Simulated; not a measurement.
# In2Nb2O8, PBE: a self-consistent calculation at fixed positions

Program: an electronic-structure code (development build), plane waves with its own PAW datasets. The cell matches entry 1524100 of the Crystallography Open Database, at 1.000 times its volume per atom.

## Input

Lengths are in Å, energies in eV and positions fractional. Keys for the starting density, mixing and convergence are left out.

```yaml
crystal:
  lattice:
    - [5.144029, 0.0, 0.0]
    - [0.0, 5.770932, 0.0]
    - [-0.095361, 0.0, 4.834587]
  atoms:
    - { symbol: In, position: [0.25, 0.3175, 0.5] }
    - { symbol: In, position: [0.75, 0.6825, 0.5] }
    - { symbol: Nb, position: [0.25, 0.8221, 0.0] }
    - { symbol: Nb, position: [0.75, 0.1779, 0.0] }
    - { symbol: O, position: [0.901, 0.382, 0.26] }
    - { symbol: O, position: [0.599, 0.382, 0.74] }
    - { symbol: O, position: [0.099, 0.618, 0.74] }
    - { symbol: O, position: [0.401, 0.618, 0.26] }
    - { symbol: O, position: [0.438, 0.102, 0.217] }
    - { symbol: O, position: [0.062, 0.102, 0.783] }
    - { symbol: O, position: [0.562, 0.898, 0.783] }
    - { symbol: O, position: [0.938, 0.898, 0.217] }
kpoints:
  mp_grid: { grid: [4, 3, 4], shift: [0.5, 0.0, 0.5] }
magnetization:
  spin_polarized: false
scf:
  occupations: { method: gaussian, width: 0.0192 }
  lower_state_search: "off"
hamiltonian:
  pseudopotentials: { kind: paw }
  xc: pbe
basis:
  ecutwfc: 420
```

## Result

- Free energy: -24846.5731 eV per cell, -2070.5478 eV per atom (its zero depends on the PAW datasets)
- Energy extrapolated to zero smearing: -24846.5731 eV per cell
- Valence electrons: 100
- k-points at the start of the run: 16
- Spin: not polarised

Electrons near each atom are the smooth valence density's integral over a sphere (radii in Å: In 1.40, Nb 1.40, O 0.95). The spheres may overlap, only waves up to 11 Å⁻¹ are summed, and the values aren't ionic charges.

| Atom | Electrons |
|---|---|
| In 1 | 11.63 |
| In 2 | 11.63 |
| Nb 3 | 12.11 |
| Nb 4 | 12.11 |
| O 5 | 5.77 |
| O 6 | 5.77 |
| O 7 | 5.77 |
| O 8 | 5.77 |
| O 9 | 5.77 |
| O 10 | 5.77 |
| O 11 | 5.77 |
| O 12 | 5.77 |

Long-wave Fourier components of the smooth valence density, as its integral over the cell times exp(-iG·r), in electrons:

| h k l | d, Å | Re | Im |
|---|---|---|---|
| 0 1 0 | 5.771 | 1.68 | 0.00 |
| 0 0 1 | 4.835 | 2.13 | 0.00 |
| 1 1 0 | 3.840 | 1.97 | 0.00 |
| 1 -1 0 | 3.840 | -1.97 | 0.00 |
| 0 1 1 | 3.706 | 18.4 | 0.00 |
| 0 1 -1 | 3.706 | 18.4 | 0.00 |
| 1 1 -1 | 3.029 | 24.5 | 0.00 |
| 1 -1 -1 | 3.029 | -24.5 | 0.00 |
| 1 1 1 | 2.985 | 24.0 | 0.00 |
| 1 -1 1 | 2.985 | -24.0 | 0.00 |
| 0 2 0 | 2.885 | -11.0 | 0.00 |
| 2 0 0 | 2.571 | -7.51 | 0.00 |
| 1 2 0 | 2.517 | 3.22 | 0.00 |
| 1 -2 0 | 2.517 | -3.22 | 0.00 |

This state isn't known to be the ground state.
